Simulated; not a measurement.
# Co4Ge4Ce4, PBE: a self-consistent calculation at fixed positions

Program: an electronic-structure code (development build), plane waves with its own PAW datasets. The cell matches entry 1528193 of the Crystallography Open Database, at 0.992 times its volume per atom.

## Input

Lengths are in Å, energies in eV and positions fractional. Keys for the starting density, mixing and convergence are left out.

```yaml
crystal:
  lattice:
    - [4.15923752, 0.0, 6.84728191]
    - [0.0, 4.15923752, 0.0]
    - [4.15923752, 0.0, -6.84728191]
  atoms:
    - { symbol: Co, position: [0.0, 0.0, 0.0] }
    - { symbol: Co, position: [0.5, 0.0, 0.5] }
    - { symbol: Co, position: [0.25, 0.5, 0.25] }
    - { symbol: Co, position: [0.75, 0.5, 0.75] }
    - { symbol: Ge, position: [0.415, 0.5, 0.585] }
    - { symbol: Ge, position: [0.915, 0.5, 0.085] }
    - { symbol: Ge, position: [0.335, 0.0, 0.165] }
    - { symbol: Ge, position: [0.835, 0.0, 0.665] }
    - { symbol: Ce, position: [0.165, 0.5, 0.835] }
    - { symbol: Ce, position: [0.665, 0.5, 0.335] }
    - { symbol: Ce, position: [0.085, 0.0, 0.415] }
    - { symbol: Ce, position: [0.585, 0.0, 0.915] }
kpoints:
  mp_grid: { grid: [3, 4, 3], shift: [0.5, 0.5, 0.5] }
magnetization:
  spin_polarized: true
scf:
  occupations: { method: fermi_dirac }
hamiltonian:
  pseudopotentials: { kind: paw }
  xc: pbe
basis:
  ecutwfc: 420
```

## Result

- Free energy: -63993.7492 eV per cell, -5332.8124 eV per atom (its zero depends on the PAW datasets)
- Energy extrapolated to zero smearing: -63993.3770 eV per cell
- Valence electrons: 172
- k-points at the start of the run: 8
- Spin: collinear
- Total spin moment of the cell: about -1.7 μB

Electrons near each atom are the smooth valence density's integral over a sphere (radii in Å: Co 1.39, Ge 1.40, Ce 1.40). The spheres may overlap, only waves up to 11 Å⁻¹ are summed, and the values aren't ionic charges. The spin moments are the program's own, from other spheres that don't overlap.

| Atom | Electrons | Spin moment, μB |
|---|---|---|
| Co 1 | 16.87 | 0.69 |
| Co 2 | 16.87 | 0.69 |
| Co 3 | 16.87 | 0.69 |
| Co 4 | 16.87 | 0.69 |
| Ge 5 | 13.25 | 0.00 |
| Ge 6 | 13.25 | 0.00 |
| Ge 7 | 13.25 | 0.00 |
| Ge 8 | 13.25 | 0.00 |
| Ce 9 | 9.41 | -0.84 |
| Ce 10 | 9.41 | -0.84 |
| Ce 11 | 9.41 | -0.84 |
| Ce 12 | 9.41 | -0.84 |

Long-wave Fourier components of the smooth valence density, as its integral over the cell times exp(-iG·r), in electrons:

| h k l | d, Å | Re | Im |
|---|---|---|---|
| 1 0 -1 | 6.847 | 69.9 | 0.00 |
| 0 0 2 | 3.555 | 0.00 | -16.5 |
| 1 1 -1 | 3.555 | 0.00 | -16.5 |
| 1 -1 -1 | 3.555 | 0.00 | -16.5 |
| 2 0 0 | 3.555 | 0.00 | 16.5 |
| 2 0 -2 | 3.424 | 18.8 | 0.00 |
| 1 1 1 | 2.941 | -5.80 | 0.00 |
| 1 -1 1 | 2.941 | -5.80 | 0.00 |
| 0 1 2 | 2.702 | 37.4 | 0.00 |
| 0 1 -2 | 2.702 | 37.4 | 0.00 |
| 2 1 0 | 2.702 | 37.4 | 0.00 |
| 2 -1 0 | 2.702 | 37.4 | 0.00 |
| 3 0 -1 | 2.643 | 0.00 | 42.1 |
| 1 0 -3 | 2.643 | 0.00 | 42.1 |

This state isn't known to be the ground state. An open f shell has many self-consistent states, and a run often ends in a higher one.
